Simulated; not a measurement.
# LuN6C3, r2SCAN: a self-consistent calculation at fixed positions

Program: an electronic-structure code (development build), plane waves with its own PAW datasets. The cell is a crystal's, with a point defect. It was generated, and needn't be a real material.

## Input

Lengths are in Å, energies in eV and positions fractional. Keys for the starting density, mixing and convergence are left out.

```yaml
crystal:
  lattice:
    - [3.323597, 1.74744, 5.156829]
    - [-3.066303, 1.924924, 4.926237]
    - [0.282353, -3.43791, 4.954776]
  atoms:
    - { symbol: Lu, position: [0.814229, 0.858057, 0.823577] }
    - { symbol: "N", position: [0.826469, 0.409372, 0.013261] }
    - { symbol: "N", position: [0.018343, 0.825586, 0.411765] }
    - { symbol: "N", position: [0.405814, 0.013268, 0.807552] }
    - { symbol: "N", position: [0.984081, 0.586786, 0.19743] }
    - { symbol: "N", position: [0.585962, 0.164642, 0.01333] }
    - { symbol: "N", position: [0.190585, 0.983729, 0.594235] }
    - { symbol: C, position: [0.307627, 0.006324, 0.705587] }
    - { symbol: C, position: [0.700624, 0.294587, 0.007827] }
    - { symbol: C, position: [0.99188, 0.678319, 0.316311] }
kpoints:
  mp_grid: { grid: [4, 4, 4], shift: [0.0, 0.0, 0.5] }
magnetization:
  spin_polarized: false
scf:
  occupations: { method: fermi_dirac }
  lower_state_search: "off"
hamiltonian:
  pseudopotentials: { kind: paw }
  xc: r2scan
total_charge: -1
basis:
  ecutwfc: 500
```

## Result

- Free energy: -17800.6479 eV per cell, -1780.0648 eV per atom (its zero depends on the PAW datasets)
- Energy extrapolated to zero smearing: -17800.5188 eV per cell
- Valence electrons: 68
- k-points at the start of the run: 32
- Spin: not polarised

Electrons near each atom are the smooth valence density's integral over a sphere (radii in Å: Lu 1.40, N 1.02, C 1.06). The spheres may overlap, only waves up to 11 Å⁻¹ are summed, and the values aren't ionic charges.

| Atom | Electrons |
|---|---|
| Lu 1 | 23.04 |
| N 2 | 5.05 |
| N 3 | 5.00 |
| N 4 | 5.53 |
| N 5 | 5.46 |
| N 6 | 5.19 |
| N 7 | 5.05 |
| C 8 | 5.41 |
| C 9 | 4.77 |
| C 10 | 5.21 |

Long-wave Fourier components of the smooth valence density, as its integral over the cell times exp(-iG·r), in electrons:

| h k l | d, Å | Re | Im |
|---|---|---|---|
| 0 1 0 | 5.167 | 20.0 | 16.3 |
| 1 0 0 | 5.138 | 14.5 | 19.2 |
| 1 1 1 | 5.001 | -10.1 | -0.73 |
| 0 0 1 | 4.915 | 14.8 | 18.1 |
| 1 0 1 | 4.588 | -13.7 | 15.9 |
| 1 1 0 | 4.383 | -12.1 | 17.4 |
| 0 1 1 | 4.183 | -9.67 | 18.2 |
| 2 1 1 | 3.185 | -4.38 | -16.9 |
| 1 -1 0 | 3.185 | 3.88 | -15.4 |
| 0 1 -1 | 3.153 | 6.35 | -24.8 |
| 1 2 1 | 3.052 | -7.72 | -14.3 |
| 1 1 2 | 3.005 | -2.99 | -15.2 |
| 1 0 -1 | 3.001 | 4.50 | 20.3 |
| 2 0 1 | 2.780 | -19.8 | -10.8 |

This state isn't known to be the ground state.
